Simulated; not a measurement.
# Eu6Ni2Co2, r2SCAN: a self-consistent calculation at fixed positions

Program: an electronic-structure code (development build), plane waves with its own PAW datasets. The cell is a known structure type with other elements put in, at an estimated volume. It was generated, and needn't be a real material.

## Input

Lengths are in Å, energies in eV and positions fractional. Keys for the starting density, mixing and convergence are left out.

```yaml
crystal:
  lattice:
    - [0.0, 3.957861, 0.0]
    - [6.960366, -1.978931, 0.0]
    - [3.236178, 0.0, -9.356628]
  atoms:
    - { symbol: Eu, position: [0.36691, 0.73382, 0.99913] }
    - { symbol: Eu, position: [0.63309, 0.26618, 0.00087] }
    - { symbol: Eu, position: [0.36179, 0.72358, 0.37397] }
    - { symbol: Eu, position: [0.63821, 0.27642, 0.62603] }
    - { symbol: Eu, position: [0.10373, 0.20746, 0.3227] }
    - { symbol: Eu, position: [0.89627, 0.79254, 0.6773] }
    - { symbol: Ni, position: [0.0354, 0.0708, 0.8575] }
    - { symbol: Ni, position: [0.9646, 0.9292, 0.1425] }
    - { symbol: Co, position: [0.2378, 0.4756, 0.7629] }
    - { symbol: Co, position: [0.7622, 0.5244, 0.2371] }
kpoints:
  mp_grid: { grid: [5, 3, 2], shift: [0.0, 0.5, 0.0] }
magnetization:
  spin_polarized: false
scf:
  occupations: { method: fermi_dirac }
hamiltonian:
  pseudopotentials: { kind: paw }
  xc: r2scan
basis:
  ecutwfc: 500
```

## Result

- Free energy: -74589.7092 eV per cell, -7458.9709 eV per atom (its zero depends on the PAW datasets)
- Energy extrapolated to zero smearing: -74589.3273 eV per cell
- Valence electrons: 172
- k-points at the start of the run: 16 (the crystal's symmetry wasn't imposed)
- Spin: not polarised

Electrons near each atom are the smooth valence density's integral over a sphere (radii in Å: Eu 1.40, Ni 1.38, Co 1.39). The spheres may overlap, only waves up to 11 Å⁻¹ are summed, and the values aren't ionic charges.

| Atom | Electrons |
|---|---|
| Eu 1 | 14.70 |
| Eu 2 | 14.70 |
| Eu 3 | 14.70 |
| Eu 4 | 14.70 |
| Eu 5 | 14.72 |
| Eu 6 | 14.72 |
| Ni 7 | 17.51 |
| Ni 8 | 17.51 |
| Co 9 | 16.47 |
| Co 10 | 16.47 |

Long-wave Fourier components of the smooth valence density, as its integral over the cell times exp(-iG·r), in electrons:

| h k l | d, Å | Re | Im |
|---|---|---|---|
| 0 0 1 | 9.357 | 20.0 | 0.00 |
| 0 1 0 | 6.578 | -1.04 | 0.00 |
| 0 1 1 | 6.467 | 24.8 | 0.00 |
| 0 1 -1 | 4.706 | 2.16 | 0.00 |
| 0 0 2 | 4.678 | -26.9 | 0.00 |
| 0 1 2 | 4.586 | 24.3 | 0.00 |
| 1 -1 0 | 3.790 | 19.5 | 0.00 |
| 1 0 0 | 3.790 | 19.5 | 0.00 |
| 1 -1 -1 | 3.634 | 14.1 | 0.00 |
| 1 0 1 | 3.634 | 14.1 | 0.00 |
| 0 2 1 | 3.479 | 9.63 | 0.00 |
| 1 -1 1 | 3.403 | -2.86 | 0.00 |
| 1 0 -1 | 3.403 | -2.86 | 0.00 |
| 0 1 -2 | 3.333 | 7.11 | 0.00 |

This state isn't known to be the ground state.
